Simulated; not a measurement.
# Mg2W2, a composed functional: a self-consistent calculation at fixed positions

Program: an electronic-structure code (development build), plane waves with its own PAW datasets. The cell is a crystal's, with a point defect. It was generated, and needn't be a real material.

## Input

Lengths are in Å, energies in eV and positions fractional. Keys for the starting density, mixing and convergence are left out.

```yaml
crystal:
  lattice:
    - [4.777663, 0.001031, -0.000658]
    - [0.001247, 5.777932, 0.001045]
    - [0.028239, 0.000915, 5.02812]
  atoms:
    - { symbol: Mg, position: [0.996445, 0.15568, 0.149617] }
    - { symbol: W, position: [0.991061, 0.85027, 0.810912] }
    - { symbol: Mg, position: [0.513725, 0.666421, 0.227902] }
    - { symbol: W, position: [0.567884, 0.355764, 0.709916] }
kpoints:
  mp_grid: { grid: [4, 3, 4], shift: [0.0, 0.0, 0.5] }
magnetization:
  spin_polarized: false
scf:
  occupations: { method: fermi_dirac }
  lower_state_search: "off"
hamiltonian:
  pseudopotentials: { kind: paw }
  xc: { exchange: r2scan, correlation: pbe }
basis:
  ecutwfc: 500
```

## Result

- Free energy: -24629.2726 eV per cell, -6157.3182 eV per atom (its zero depends on the PAW datasets)
- Energy extrapolated to zero smearing: -24629.1581 eV per cell
- Valence electrons: 48
- k-points at the start of the run: 24
- Spin: not polarised

Electrons near each atom are the smooth valence density's integral over a sphere (radii in Å: Mg 1.40, W 1.40). The spheres may overlap, only waves up to 11 Å⁻¹ are summed, and the values aren't ionic charges.

| Atom | Electrons |
|---|---|
| Mg 1 | 8.88 |
| W 2 | 11.83 |
| Mg 3 | 8.67 |
| W 4 | 11.72 |

Long-wave Fourier components of the smooth valence density, as its integral over the cell times exp(-iG·r), in electrons:

| h k l | d, Å | Re | Im |
|---|---|---|---|
| 0 1 0 | 5.778 | 0.22 | 0.59 |
| 0 0 1 | 5.028 | 7.69 | 5.35 |
| 1 0 0 | 4.778 | 1.01 | 6.01 |
| 0 1 1 | 3.794 | 7.18 | 1.53 |
| 0 1 -1 | 3.792 | 3.96 | 1.73 |
| 1 1 0 | 3.683 | 20.4 | -1.81 |
| 1 -1 0 | 3.681 | 16.3 | -2.63 |
| 1 0 1 | 3.473 | 5.42 | 1.26 |
| 1 0 -1 | 3.454 | 11.5 | -2.22 |
| 1 1 1 | 2.977 | -16.7 | 0.59 |
| 1 -1 1 | 2.976 | 26.2 | 2.66 |
| 1 1 -1 | 2.965 | 22.1 | -6.18 |
| 1 -1 -1 | 2.965 | -17.8 | 5.19 |
| 0 2 0 | 2.889 | -9.52 | 0.68 |

This state isn't known to be the ground state.
